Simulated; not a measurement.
# F2S2Ho2, PBE +U: a self-consistent calculation at fixed positions

Program: an electronic-structure code (development build), plane waves with its own PAW datasets. The cell matches entry 1532171 of the Crystallography Open Database, at 1.045 times its volume per atom.

## Input

Lengths are in Å, energies in eV and positions fractional. Keys for the starting density, mixing and convergence are left out.

```yaml
crystal:
  lattice:
    - [3.820723, 0.0, 0.0]
    - [0.0, 3.820723, 0.0]
    - [0.0, 0.0, 6.920494]
  symmetry: { detect: false, time_reversal: true }
  atoms:
    - { symbol: F, position: [0.75, 0.25, 0.0] }
    - { symbol: F, position: [0.25, 0.75, 0.0] }
    - { symbol: S, position: [0.25, 0.25, 0.6448] }
    - { symbol: S, position: [0.75, 0.75, 0.3552] }
    - { symbol: Ho, position: [0.25, 0.25, 0.22861] }
    - { symbol: Ho, position: [0.75, 0.75, 0.77139] }
kpoints:
  mp_grid: { grid: [5, 5, 3], shift: [0.5, 0.5, 0.0] }
magnetization:
  spin_polarized: false
scf:
  occupations: { method: methfessel_paxton, width: 0.0292 }
hamiltonian:
  pseudopotentials: { kind: paw }
  xc: pbe
  hubbard: { projectors: atomic, sites: [{ species: Ho, l: f, u_eff: 5.89 }] }
basis:
  ecutwfc: 420
```

## Result

- Free energy: -26060.8347 eV per cell, -4343.4724 eV per atom (its zero depends on the PAW datasets)
- Energy extrapolated to zero smearing: -26060.8352 eV per cell
- Valence electrons: 68
- k-points at the start of the run: 38
- Spin: not polarised

Electrons near each atom are the smooth valence density's integral over a sphere (radii in Å: F 0.96, S 1.32, Ho 1.40). The spheres may overlap, only waves up to 11 Å⁻¹ are summed, and the values aren't ionic charges.

| Atom | Electrons |
|---|---|
| F 1 | 6.72 |
| F 2 | 6.72 |
| S 3 | 5.39 |
| S 4 | 5.39 |
| Ho 5 | 18.71 |
| Ho 6 | 18.70 |

Eigenvalues of the Hubbard occupation matrices (for one spin):

- Ho 5 4f: 0.01 0.11 1.00 1.00 1.00 1.00 1.00
- Ho 6 4f: 0.03 0.10 1.00 1.00 1.00 1.00 1.00

Long-wave Fourier components of the smooth valence density, as its integral over the cell times exp(-iG·r), in electrons:

| h k l | d, Å | Re | Im |
|---|---|---|---|
| 0 0 1 | 6.920 | 12.0 | 0.00 |
| 0 0 2 | 3.460 | -18.3 | -0.01 |
| 0 1 1 | 3.345 | -23.5 | 0.00 |
| 0 1 -1 | 3.345 | 23.5 | -0.02 |
| 1 0 1 | 3.345 | -23.5 | -0.01 |
| 1 0 -1 | 3.345 | 23.5 | -0.01 |
| 1 1 0 | 2.702 | -18.9 | 0.01 |
| 1 -1 0 | 2.702 | 18.9 | 0.01 |
| 0 1 2 | 2.565 | -10.0 | -0.01 |
| 0 1 -2 | 2.565 | 10.1 | -0.03 |
| 1 0 2 | 2.565 | -10.0 | 0.00 |
| 1 0 -2 | 2.565 | 10.0 | 0.00 |
| 1 1 1 | 2.517 | 8.96 | 0.03 |
| 1 1 -1 | 2.517 | 8.95 | -0.02 |

This state isn't known to be the ground state.
